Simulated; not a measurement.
# BaLaCu2, r2SCAN: a self-consistent calculation at fixed positions

Program: an electronic-structure code (development build), plane waves with its own PAW datasets. The cell is a known structure type with other elements put in, at an estimated volume. It was generated, and needn't be a real material.

## Input

Lengths are in Å, energies in eV and positions fractional. Keys for the starting density, mixing and convergence are left out.

```yaml
crystal:
  lattice:
    - [2.311156, 4.003034, 0.0]
    - [-2.311156, 4.003034, 0.0]
    - [0.0, -2.66869, 5.744967]
  atoms:
    - { symbol: Ba, position: [0.5, 0.5, 0.5] }
    - { symbol: La, position: [0.0, 0.0, 0.0] }
    - { symbol: Cu, position: [0.1888, 0.1888, 0.5664] }
    - { symbol: Cu, position: [0.8112, 0.8112, 0.4336] }
kpoints:
  mp_grid: { grid: [5, 5, 3], shift: [0.0, 0.0, 0.5] }
magnetization:
  spin_polarized: false
scf:
  occupations: { method: fermi_dirac }
  lower_state_search: "off"
hamiltonian:
  pseudopotentials: { kind: paw }
  xc: r2scan
basis:
  ecutwfc: 500
```

## Result

- Free energy: -25489.5116 eV per cell, -6372.3779 eV per atom (its zero depends on the PAW datasets)
- Energy extrapolated to zero smearing: -25489.4520 eV per cell
- Valence electrons: 59
- k-points at the start of the run: 24
- Spin: not polarised

Electrons near each atom are the smooth valence density's integral over a sphere (radii in Å: Ba 1.40, La 1.40, Cu 1.40). The spheres may overlap, only waves up to 11 Å⁻¹ are summed, and the values aren't ionic charges.

| Atom | Electrons |
|---|---|
| Ba 1 | 7.72 |
| La 2 | 8.07 |
| Cu 3 | 18.57 |
| Cu 4 | 18.57 |

Long-wave Fourier components of the smooth valence density, as its integral over the cell times exp(-iG·r), in electrons:

| h k l | d, Å | Re | Im |
|---|---|---|---|
| 0 0 1 | 5.745 | -31.4 | 0.00 |
| 0 1 0 | 3.899 | 12.7 | 0.00 |
| 1 0 0 | 3.899 | 12.7 | 0.00 |
| 1 1 -1 | 3.899 | 12.7 | 0.00 |
| 1 1 0 | 3.631 | -12.9 | 0.00 |
| 0 1 -1 | 3.631 | -12.9 | 0.00 |
| 1 0 -1 | 3.631 | -12.9 | 0.00 |
| 0 1 1 | 2.933 | 7.99 | 0.00 |
| 1 0 1 | 2.933 | 7.99 | 0.00 |
| 1 1 -2 | 2.933 | 7.99 | 0.00 |
| 0 0 2 | 2.873 | 26.0 | 0.00 |
| 0 1 -2 | 2.612 | 25.8 | 0.00 |
| 1 0 -2 | 2.612 | 25.8 | 0.00 |
| 1 1 1 | 2.612 | 25.8 | 0.00 |

This state isn't known to be the ground state.
